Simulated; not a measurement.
# Li3CeTl2, a composed functional: a self-consistent calculation at fixed positions

Program: an electronic-structure code (development build), plane waves with its own PAW datasets. The cell is a known structure type with other elements put in, at an estimated volume. It was generated, and needn't be a real material.

## Input

Lengths are in Å, energies in eV and positions fractional. Keys for the starting density, mixing and convergence are left out.

```yaml
crystal:
  lattice:
    - [2.311343, 4.00336, 0.0]
    - [-2.311343, 4.00336, 0.0]
    - [0.0, 0.0, 7.387603]
  atoms:
    - { symbol: Li, position: [0.3333, 0.3334, 0.647] }
    - { symbol: Li, position: [0.6667, 0.6666, 0.353] }
    - { symbol: Li, position: [0.0, 0.0, 0.5] }
    - { symbol: Ce, position: [0.0, 0.0, 0.0] }
    - { symbol: Tl, position: [0.3333, 0.3334, 0.25328] }
    - { symbol: Tl, position: [0.6667, 0.6666, 0.74672] }
kpoints:
  mp_grid: { grid: [5, 5, 3], shift: [0.0, 0.0, 0.0] }
magnetization:
  spin_polarized: false
scf:
  occupations: { method: fermi_dirac, width: 0.0244 }
  lower_state_search: standard
hamiltonian:
  pseudopotentials: { kind: paw }
  xc: { exchange: r2scan, correlation: pbesol }
basis:
  ecutwfc: 500
```

## Result

- Free energy: -30163.4422 eV per cell, -5027.2404 eV per atom (its zero depends on the PAW datasets)
- Energy extrapolated to zero smearing: -30163.4364 eV per cell
- Valence electrons: 47
- k-points at the start of the run: 24
- Spin: not polarised

Electrons near each atom are the smooth valence density's integral over a sphere (radii in Å: Li 1.40, Ce 1.40, Tl 1.40). The spheres may overlap, only waves up to 11 Å⁻¹ are summed, and the values aren't ionic charges.

| Atom | Electrons |
|---|---|
| Li 1 | 2.72 |
| Li 2 | 2.72 |
| Li 3 | 2.55 |
| Ce 4 | 9.22 |
| Tl 5 | 11.42 |
| Tl 6 | 11.42 |

Long-wave Fourier components of the smooth valence density, as its integral over the cell times exp(-iG·r), in electrons:

| h k l | d, Å | Re | Im |
|---|---|---|---|
| 0 0 1 | 7.388 | 3.60 | 0.00 |
| 0 1 0 | 4.003 | -2.36 | 0.00 |
| 1 0 0 | 4.003 | -2.34 | 0.00 |
| 1 1 0 | 4.003 | -2.34 | 0.00 |
| 0 0 2 | 3.694 | -9.92 | 0.00 |
| 0 1 1 | 3.520 | -6.19 | 0.00 |
| 0 1 -1 | 3.520 | 16.2 | 0.00 |
| 1 0 1 | 3.520 | -6.19 | 0.00 |
| 1 0 -1 | 3.520 | 16.2 | 0.00 |
| 1 1 1 | 3.520 | 16.2 | 0.00 |
| 1 1 -1 | 3.520 | -6.19 | 0.00 |
| 0 1 2 | 2.715 | 9.55 | 0.00 |
| 0 1 -2 | 2.715 | 14.5 | 0.00 |
| 1 0 2 | 2.715 | 9.54 | 0.00 |

This state isn't known to be the ground state.
